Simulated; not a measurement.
# SrAs3Rh6, a composed functional +U: a self-consistent calculation at fixed positions

Program: an electronic-structure code (development build), plane waves with its own PAW datasets. The cell is a crystal's, with a point defect. It was generated, and needn't be a real material.

## Input

Lengths are in Å, energies in eV and positions fractional. Keys for the starting density, mixing and convergence are left out.

```yaml
crystal:
  lattice:
    - [7.347442, -0.02973, 0.061942]
    - [-3.699468, 6.424759, -0.062678]
    - [0.032826, -0.019402, 3.950487]
  atoms:
    - { symbol: Sr, position: [0.045194, 0.017969, 0.940182] }
    - { symbol: As, position: [0.767889, 0.215118, 0.513074] }
    - { symbol: As, position: [0.403087, 0.204583, 0.511263] }
    - { symbol: As, position: [0.828598, 0.618191, 0.432811] }
    - { symbol: Rh, position: [0.549814, 0.475788, 0.925868] }
    - { symbol: Rh, position: [0.939766, 0.467402, 0.005491] }
    - { symbol: Rh, position: [0.584994, 0.084215, 0.024814] }
    - { symbol: Rh, position: [0.161401, 0.799002, 0.450704] }
    - { symbol: Rh, position: [0.607619, 0.810151, 0.466412] }
    - { symbol: Rh, position: [0.168849, 0.430503, 0.476744] }
kpoints:
  mp_grid: { grid: [3, 3, 5], shift: [0.5, 0.0, 0.0] }
magnetization:
  spin_polarized: false
scf:
  occupations: { method: fermi_dirac, width: 0.1157 }
  lower_state_search: "off"
hamiltonian:
  pseudopotentials: { kind: paw }
  xc: { exchange: r2scan, correlation: pbesol }
  hubbard:
    projectors: all-electron-ortho-atomic
    sites: [{ species: Rh, l: d, u_eff: 1.47 }]
basis:
  ecutwfc: 500
```

## Result

- Free energy: -56706.1391 eV per cell, -5670.6139 eV per atom (its zero depends on the PAW datasets)
- Energy extrapolated to zero smearing: -56705.9940 eV per cell
- Valence electrons: 157
- k-points at the start of the run: 23
- Spin: not polarised

Electrons near each atom are the smooth valence density's integral over a sphere (radii in Å: Sr 1.40, As 1.40, Rh 1.40). The spheres may overlap, only waves up to 11 Å⁻¹ are summed, and the values aren't ionic charges.

| Atom | Electrons |
|---|---|
| Sr 1 | 8.13 |
| As 2 | 14.60 |
| As 3 | 14.25 |
| As 4 | 14.70 |
| Rh 5 | 16.19 |
| Rh 6 | 16.42 |
| Rh 7 | 16.45 |
| Rh 8 | 16.53 |
| Rh 9 | 16.07 |
| Rh 10 | 16.13 |

Eigenvalues of the Hubbard occupation matrices (for one spin):

- Rh 5 4d: 0.69 0.82 0.85 0.92 0.94
- Rh 6 4d: 0.75 0.77 0.84 0.90 0.95
- Rh 7 4d: 0.77 0.82 0.82 0.87 0.95
- Rh 8 4d: 0.74 0.85 0.88 0.89 0.95
- Rh 9 4d: 0.74 0.80 0.86 0.91 0.96
- Rh 10 4d: 0.75 0.78 0.85 0.94 0.96

Long-wave Fourier components of the smooth valence density, as its integral over the cell times exp(-iG·r), in electrons:

| h k l | d, Å | Re | Im |
|---|---|---|---|
| 0 1 0 | 6.410 | -15.6 | -8.67 |
| 1 -1 0 | 6.396 | -20.3 | -14.0 |
| 1 0 0 | 6.352 | -5.25 | 16.6 |
| 0 0 1 | 3.950 | -28.6 | -5.92 |
| 1 -2 0 | 3.707 | -10.3 | -8.60 |
| 1 1 0 | 3.681 | -15.9 | 8.63 |
| 2 -1 0 | 3.673 | -18.9 | -11.2 |
| 1 -1 1 | 3.390 | 0.03 | 3.62 |
| 0 1 -1 | 3.377 | -11.9 | -11.4 |
| 1 0 1 | 3.369 | -3.74 | 5.96 |
| 0 1 1 | 3.348 | 7.19 | -13.9 |
| 1 0 -1 | 3.340 | -4.69 | 16.8 |
| 1 -1 -1 | 3.332 | -0.25 | -14.1 |
| 0 2 0 | 3.205 | 3.83 | -0.47 |

This state isn't known to be the ground state.
